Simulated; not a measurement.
# Ba2CuWO6, a composed functional: a self-consistent calculation at fixed positions

Program: an electronic-structure code (development build), plane waves with its own PAW datasets. The cell is strained, with displaced atoms. It was generated, and needn't be a real material.

## Input

Lengths are in Å, energies in eV and positions fractional. Keys for the starting density, mixing and convergence are left out.

```yaml
crystal:
  lattice:
    - [0.107305, 5.267535, 0.022838]
    - [5.643714, 0.107305, -0.109]
    - [2.9601, 2.669697, -4.377168]
  atoms:
    - { symbol: Ba, position: [0.78191, 0.240735, 0.485167] }
    - { symbol: Ba, position: [0.24067, 0.762496, 0.462269] }
    - { symbol: Cu, position: [0.958162, 0.000902, 0.995728] }
    - { symbol: W, position: [0.486414, 0.494977, 0.981761] }
    - { symbol: O, position: [0.278753, 0.259315, 0.984792] }
    - { symbol: O, position: [0.252257, 0.752641, 0.01374] }
    - { symbol: O, position: [0.747888, 0.710377, 0.049731] }
    - { symbol: O, position: [0.741743, 0.279465, 0.956876] }
    - { symbol: O, position: [0.273503, 0.266755, 0.439407] }
    - { symbol: O, position: [0.671669, 0.760621, 0.586708] }
kpoints:
  mp_grid: { grid: [4, 4, 4], shift: [0.0, 0.5, 0.0] }
magnetization:
  spin_polarized: false
scf:
  occupations: { method: cold, width: 0.2259 }
  lower_state_search: "off"
hamiltonian:
  pseudopotentials: { kind: paw }
  xc: { exchange: { b88: 0.34, pbe: 0.66 }, correlation: pbe }
basis:
  ecutwfc: 420
```

## Result

- Free energy: -32352.7286 eV per cell, -3235.2729 eV per atom (its zero depends on the PAW datasets)
- Energy extrapolated to zero smearing: -32352.7194 eV per cell
- Valence electrons: 89
- k-points at the start of the run: 32
- Spin: not polarised

Electrons near each atom are the smooth valence density's integral over a sphere (radii in Å: Ba 1.40, Cu 1.40, W 1.40, O 0.95). The spheres may overlap, only waves up to 11 Å⁻¹ are summed, and the values aren't ionic charges.

| Atom | Electrons |
|---|---|
| Ba 1 | 7.51 |
| Ba 2 | 7.45 |
| Cu 3 | 19.09 |
| W 4 | 14.45 |
| O 5 | 5.86 |
| O 6 | 5.75 |
| O 7 | 5.70 |
| O 8 | 5.87 |
| O 9 | 5.73 |
| O 10 | 5.90 |

Long-wave Fourier components of the smooth valence density, as its integral over the cell times exp(-iG·r), in electrons:

| h k l | d, Å | Re | Im |
|---|---|---|---|
| 0 1 1 | 4.812 | 3.55 | -0.15 |
| 0 1 0 | 4.643 | 4.61 | -0.45 |
| 1 0 0 | 4.518 | 2.87 | 2.82 |
| 1 0 1 | 4.480 | 1.13 | 2.00 |
| 0 0 1 | 4.332 | 26.0 | 0.24 |
| 1 1 1 | 3.926 | 24.2 | 6.87 |
| 1 -1 0 | 3.774 | 23.7 | 4.72 |
| 1 1 2 | 2.938 | 18.9 | 11.6 |
| 1 -1 -1 | 2.893 | 20.7 | -1.40 |
| 1 1 0 | 2.880 | 18.7 | 2.38 |
| 0 2 1 | 2.819 | 17.2 | 0.58 |
| 1 -1 1 | 2.800 | 17.2 | 0.20 |
| 2 0 1 | 2.632 | 14.5 | 12.4 |
| 0 1 2 | 2.612 | 17.8 | -2.81 |

This state isn't known to be the ground state.
